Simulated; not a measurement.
# Cs2Pb2F6, revPBE: a self-consistent calculation at fixed positions

Program: an electronic-structure code (development build), plane waves with its own PAW datasets. The cell is strained, with displaced atoms. It was generated, and needn't be a real material.

## Input

Lengths are in Å, energies in eV and positions fractional. Keys for the starting density, mixing and convergence are left out.

```yaml
crystal:
  lattice:
    - [3.641283, 2.033029, 5.461019]
    - [-3.390483, 2.001483, 5.312773]
    - [0.09808, -4.120351, 5.41848]
  atoms:
    - { symbol: Cs, position: [0.269491, 0.247741, 0.254539] }
    - { symbol: Cs, position: [0.712396, 0.781074, 0.786249] }
    - { symbol: Pb, position: [0.042457, 0.962, 0.971049] }
    - { symbol: Pb, position: [0.498053, 0.484712, 0.472965] }
    - { symbol: F, position: [0.754019, 0.719, 0.294136] }
    - { symbol: F, position: [0.272981, 0.768579, 0.690535] }
    - { symbol: F, position: [0.641254, 0.295113, 0.83237] }
    - { symbol: F, position: [0.813341, 0.167777, 0.265476] }
    - { symbol: F, position: [0.129414, 0.262987, 0.786136] }
    - { symbol: F, position: [0.330216, 0.722991, 0.230774] }
kpoints:
  mp_grid: { grid: [3, 3, 3], shift: [0.5, 0.5, 0.0] }
magnetization:
  spin_polarized: false
scf:
  occupations: { method: fermi_dirac, width: 0.0902 }
  lower_state_search: "off"
hamiltonian:
  pseudopotentials: { kind: paw }
  xc: revpbe
basis:
  ecutwfc: 420
```

## Result

- Free energy: -40055.9968 eV per cell, -4005.5997 eV per atom (its zero depends on the PAW datasets)
- Energy extrapolated to zero smearing: -40055.9968 eV per cell
- Valence electrons: 88
- k-points at the start of the run: 14
- Spin: not polarised

Electrons near each atom are the smooth valence density's integral over a sphere (radii in Å: Cs 1.40, Pb 1.40, F 0.96). The spheres may overlap, only waves up to 11 Å⁻¹ are summed, and the values aren't ionic charges.

| Atom | Electrons |
|---|---|
| Cs 1 | 6.70 |
| Cs 2 | 6.70 |
| Pb 3 | 11.97 |
| Pb 4 | 11.90 |
| F 5 | 6.66 |
| F 6 | 6.69 |
| F 7 | 6.66 |
| F 8 | 6.67 |
| F 9 | 6.74 |
| F 10 | 6.73 |

Long-wave Fourier components of the smooth valence density, as the integral over the cell of the density times exp(-iG·r), in electrons:

| h k l | d, Å | Re | Im |
|---|---|---|---|
| 1 0 0 | 5.788 | -3.76 | -2.34 |
| 0 0 1 | 5.759 | 1.93 | -1.24 |
| 0 1 0 | 5.609 | 0.26 | 2.25 |
| 1 1 1 | 5.394 | 2.39 | -0.45 |
| 1 0 1 | 4.959 | 21.1 | 2.83 |
| 1 1 0 | 4.864 | 23.1 | -4.31 |
| 0 1 1 | 4.809 | 20.1 | -0.30 |
| 1 0 -1 | 3.550 | 10.9 | -3.19 |
| 0 1 -1 | 3.522 | 12.2 | -4.26 |
| 1 -1 0 | 3.513 | 15.7 | 2.94 |
| 2 1 1 | 3.426 | 17.9 | -5.67 |
| 1 1 2 | 3.394 | 12.0 | 5.10 |
| 1 2 1 | 3.303 | 11.0 | -3.59 |
| 1 1 -1 | 3.009 | -0.74 | -0.23 |

This state isn't known to be the ground state.
